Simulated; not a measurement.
# Tl4O7NC4, r2SCAN: a self-consistent calculation at fixed positions

Program: an electronic-structure code (development build), plane waves with its own PAW datasets. The cell is a crystal's, with a point defect. It was generated, and needn't be a real material.

## Input

Lengths are in Å, energies in eV and positions fractional. Keys for the starting density, mixing and convergence are left out.

```yaml
crystal:
  lattice:
    - [6.451602, -0.092596, -0.006476]
    - [-0.081764, 6.07807, 0.043393]
    - [-1.047634, 0.063802, 6.746363]
  atoms:
    - { symbol: Tl, position: [0.187084, 0.052046, 0.324345] }
    - { symbol: Tl, position: [0.818745, 0.549957, 0.161299] }
    - { symbol: Tl, position: [0.803055, 0.961526, 0.667732] }
    - { symbol: Tl, position: [0.203648, 0.43741, 0.84949] }
    - { symbol: O, position: [0.253731, 0.928197, 0.91745] }
    - { symbol: O, position: [0.784592, 0.424377, 0.560993] }
    - { symbol: O, position: [0.736951, 0.092363, 0.073934] }
    - { symbol: O, position: [0.249747, 0.596482, 0.448589] }
    - { symbol: "N", position: [0.519766, 0.722879, 0.849746] }
    - { symbol: O, position: [0.487402, 0.231589, 0.614952] }
    - { symbol: O, position: [0.467778, 0.256901, 0.144428] }
    - { symbol: O, position: [0.517667, 0.747839, 0.392392] }
    - { symbol: C, position: [0.43776, 0.905292, 0.938551] }
    - { symbol: C, position: [0.584598, 0.446198, 0.563418] }
    - { symbol: C, position: [0.542021, 0.074193, 0.045373] }
    - { symbol: C, position: [0.458928, 0.585896, 0.462713] }
kpoints:
  mp_grid: { grid: [3, 3, 3], shift: [0.0, 0.5, 0.0] }
magnetization:
  spin_polarized: false
scf:
  occupations: { method: fermi_dirac }
  lower_state_search: "off"
hamiltonian:
  pseudopotentials: { kind: paw }
  xc: r2scan
basis:
  ecutwfc: 500
```

## Result

- Free energy: -51195.4654 eV per cell, -3199.7166 eV per atom (its zero depends on the PAW datasets)
- Energy extrapolated to zero smearing: -51195.3885 eV per cell
- Valence electrons: 115
- k-points at the start of the run: 14
- Spin: not polarised

Electrons near each atom are the smooth valence density's integral over a sphere (radii in Å: Tl 1.40, O 0.95, N 1.02, C 1.06). The spheres may overlap, only waves up to 11 Å⁻¹ are summed, and the values aren't ionic charges.

| Atom | Electrons |
|---|---|
| Tl 1 | 11.12 |
| Tl 2 | 11.10 |
| Tl 3 | 11.12 |
| Tl 4 | 11.11 |
| O 5 | 6.07 |
| O 6 | 5.84 |
| O 7 | 5.95 |
| O 8 | 5.82 |
| N 9 | 4.84 |
| O 10 | 5.65 |
| O 11 | 5.72 |
| O 12 | 6.12 |
| C 13 | 5.70 |
| C 14 | 5.09 |
| C 15 | 5.33 |
| C 16 | 6.12 |

Long-wave Fourier components of the smooth valence density, as its integral over the cell times exp(-iG·r), in electrons:

| h k l | d, Å | Re | Im |
|---|---|---|---|
| 0 0 1 | 6.745 | -1.31 | 0.32 |
| 1 0 0 | 6.373 | -17.7 | -0.47 |
| 0 1 0 | 6.076 | -0.10 | -1.77 |
| 1 0 -1 | 5.036 | 1.52 | -1.01 |
| 0 1 1 | 4.547 | 6.02 | -2.56 |
| 0 1 -1 | 4.482 | 7.89 | -3.11 |
| 1 -1 0 | 4.454 | 0.40 | -0.61 |
| 1 1 0 | 4.343 | -2.06 | -1.34 |
| 1 0 1 | 4.312 | 0.86 | -3.40 |
| 1 -1 -1 | 3.937 | 8.13 | -1.70 |
| 1 1 -1 | 3.820 | 2.08 | 1.31 |
| 1 -1 1 | 3.530 | -27.8 | -1.76 |
| 1 1 1 | 3.503 | -28.2 | 3.28 |
| 0 0 2 | 3.372 | 5.03 | -1.56 |

This state isn't known to be the ground state.
